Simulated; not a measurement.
# Ni4I8, r2SCAN: a self-consistent calculation at fixed positions

Program: an electronic-structure code (development build), plane waves with its own PAW datasets. The cell is a crystal's, with a point defect. It was generated, and needn't be a real material.

## Input

Lengths are in Å, energies in eV and positions fractional. Keys for the starting density, mixing and convergence are left out.

```yaml
crystal:
  lattice:
    - [7.748803, -0.000543, 0.000653]
    - [-3.874872, 6.732525, -0.00384]
    - [1.937671, 1.118499, 6.526843]
  atoms:
    - { symbol: Ni, position: [0.021298, 0.000572, 0.985291], spin: 2.0 }
    - { symbol: Ni, position: [0.988842, 0.482495, 0.002836], spin: 2.0 }
    - { symbol: Ni, position: [0.50483, 0.990394, 0.999225], spin: 2.0 }
    - { symbol: I, position: [0.492534, 0.488272, 0.014499], spin: 0.0 }
    - { symbol: I, position: [0.25471, 0.362525, 0.75066], spin: 0.0 }
    - { symbol: I, position: [0.231885, 0.85681, 0.753479], spin: 0.0 }
    - { symbol: I, position: [0.753239, 0.369398, 0.752661], spin: 0.0 }
    - { symbol: I, position: [0.737414, 0.880079, 0.749028], spin: 0.0 }
    - { symbol: I, position: [0.261684, 0.132444, 0.255858], spin: 0.0 }
    - { symbol: I, position: [0.239489, 0.632671, 0.255275], spin: 0.0 }
    - { symbol: Ni, position: [0.761566, 0.137185, 0.243764], spin: 2.0 }
    - { symbol: I, position: [0.727742, 0.618425, 0.260002], spin: 0.0 }
kpoints:
  mp_grid: { grid: [3, 3, 3], shift: [0.5, 0.0, 0.5] }
magnetization:
  spin_polarized: true
scf:
  occupations: { method: fermi_dirac }
hamiltonian:
  pseudopotentials: { kind: paw }
  xc: r2scan
total_charge: 1
basis:
  ecutwfc: 500
```

## Result

- Free energy: -83608.2074 eV per cell, -6967.3506 eV per atom (its zero depends on the PAW datasets)
- Energy extrapolated to zero smearing: -83608.1394 eV per cell
- Valence electrons: 207
- k-points at the start of the run: 14
- Spin: collinear

Electrons near each atom are the smooth valence density's integral over a sphere (radii in Å: Ni 1.38, I 1.40). The spheres may overlap, only waves up to 11 Å⁻¹ are summed, and the values aren't ionic charges. The spin moments are the program's own, from other spheres that don't overlap.

| Atom | Electrons | Spin moment, μB |
|---|---|---|
| Ni 1 | 17.14 | 1.22 |
| Ni 2 | 17.14 | 1.23 |
| Ni 3 | 17.19 | 1.18 |
| I 4 | 15.18 | -0.04 |
| I 5 | 15.08 | 0.08 |
| I 6 | 15.13 | 0.06 |
| I 7 | 15.09 | 0.04 |
| I 8 | 15.08 | 0.08 |
| I 9 | 15.08 | 0.06 |
| I 10 | 15.09 | 0.05 |
| Ni 11 | 16.89 | 1.21 |
| I 12 | 15.07 | 0.06 |

Long-wave Fourier components of the smooth valence density, as its integral over the cell times exp(-iG·r), in electrons:

| h k l | d, Å | Re | Im |
|---|---|---|---|
| 0 1 0 | 6.636 | 2.35 | -4.87 |
| 1 -1 0 | 6.619 | -4.70 | 0.91 |
| 0 0 1 | 6.527 | 64.2 | -1.64 |
| 1 0 0 | 6.353 | 1.32 | 0.51 |
| 1 0 1 | 5.537 | 4.42 | 3.08 |
| 0 1 1 | 5.103 | 0.87 | 0.15 |
| 1 -1 1 | 5.100 | -3.22 | 2.20 |
| 0 1 -1 | 4.305 | 6.76 | -5.50 |
| 1 -1 -1 | 4.297 | -5.74 | -1.67 |
| 1 0 -1 | 3.957 | 0.18 | -3.56 |
| 1 -2 0 | 3.884 | 0.10 | 3.92 |
| 1 1 0 | 3.723 | 2.16 | -2.12 |
| 1 1 1 | 3.721 | -2.63 | -5.60 |
| 2 -1 1 | 3.714 | 9.12 | -1.63 |

This state isn't known to be the ground state.
